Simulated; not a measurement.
# Ca3Bi2, revPBE with spin-orbit coupling: a self-consistent calculation at fixed positions

Program: an electronic-structure code (development build), plane waves with its own PAW datasets. The cell is a crystal's, with a point defect. It was generated, and needn't be a real material.

## Input

Lengths are in Å, energies in eV and positions fractional. Keys for the starting density, mixing and convergence are left out.

```yaml
crystal:
  lattice:
    - [-0.002699, 4.660579, 0.002846]
    - [4.660464, -0.002699, 0.004805]
    - [2.320463, 2.323953, -8.15894]
  atoms:
    - { symbol: Ca, position: [0.466713, 0.980242, 0.976776] }
    - { symbol: Ca, position: [0.277543, 0.304061, 0.356456] }
    - { symbol: Ca, position: [0.770772, 0.641378, 0.638809] }
    - { symbol: Bi, position: [0.194209, 0.154105, 0.735887] }
    - { symbol: Bi, position: [0.891554, 0.870718, 0.225921] }
kpoints:
  mp_grid: { grid: [4, 4, 3], shift: [0.5, 0.5, 0.0] }
magnetization:
  noncollinear: true
  spin_orbit: true
scf:
  occupations: { method: fermi_dirac }
hamiltonian:
  pseudopotentials: { kind: paw_fr }
  xc: revpbe
basis:
  ecutwfc: 420
```

## Result

- Free energy: -30361.5493 eV per cell, -6072.3099 eV per atom (its zero depends on the PAW datasets)
- Energy extrapolated to zero smearing: -30361.5379 eV per cell
- Valence electrons: 60
- k-points at the start of the run: 24
- Spin: spinor wavefunctions, with every site's spin moment under 0.01 μB

Electrons near each atom are the smooth valence density's integral over a sphere (radii in Å: Ca 1.40, Bi 1.40). The spheres may overlap, only waves up to 11 Å⁻¹ are summed, and the values aren't ionic charges.

| Atom | Electrons |
|---|---|
| Ca 1 | 8.56 |
| Ca 2 | 8.37 |
| Ca 3 | 8.38 |
| Bi 4 | 13.12 |
| Bi 5 | 13.03 |

Long-wave Fourier components of the smooth valence density, as its integral over the cell times exp(-iG·r), in electrons:

| h k l | d, Å | Re | Im |
|---|---|---|---|
| 0 0 1 | 8.163 | -1.63 | 1.20 |
| 0 1 0 | 4.484 | 14.3 | -1.43 |
| 1 0 0 | 4.483 | 5.19 | -4.98 |
| 1 0 1 | 4.480 | 0.70 | -3.83 |
| 0 1 1 | 4.479 | 19.6 | 1.71 |
| 0 0 2 | 4.081 | -16.6 | -3.10 |
| 0 1 -1 | 3.543 | 4.70 | 4.57 |
| 1 0 -1 | 3.542 | -10.2 | 3.58 |
| 1 0 2 | 3.538 | -3.02 | -4.22 |
| 0 1 2 | 3.536 | 6.86 | 3.26 |
| 1 -1 0 | 3.297 | 21.0 | -7.19 |
| 1 1 1 | 3.294 | 22.0 | -6.18 |
| 1 -1 1 | 3.058 | -6.31 | -0.78 |
| 1 1 0 | 3.057 | -19.3 | -0.60 |

This state isn't known to be the ground state.
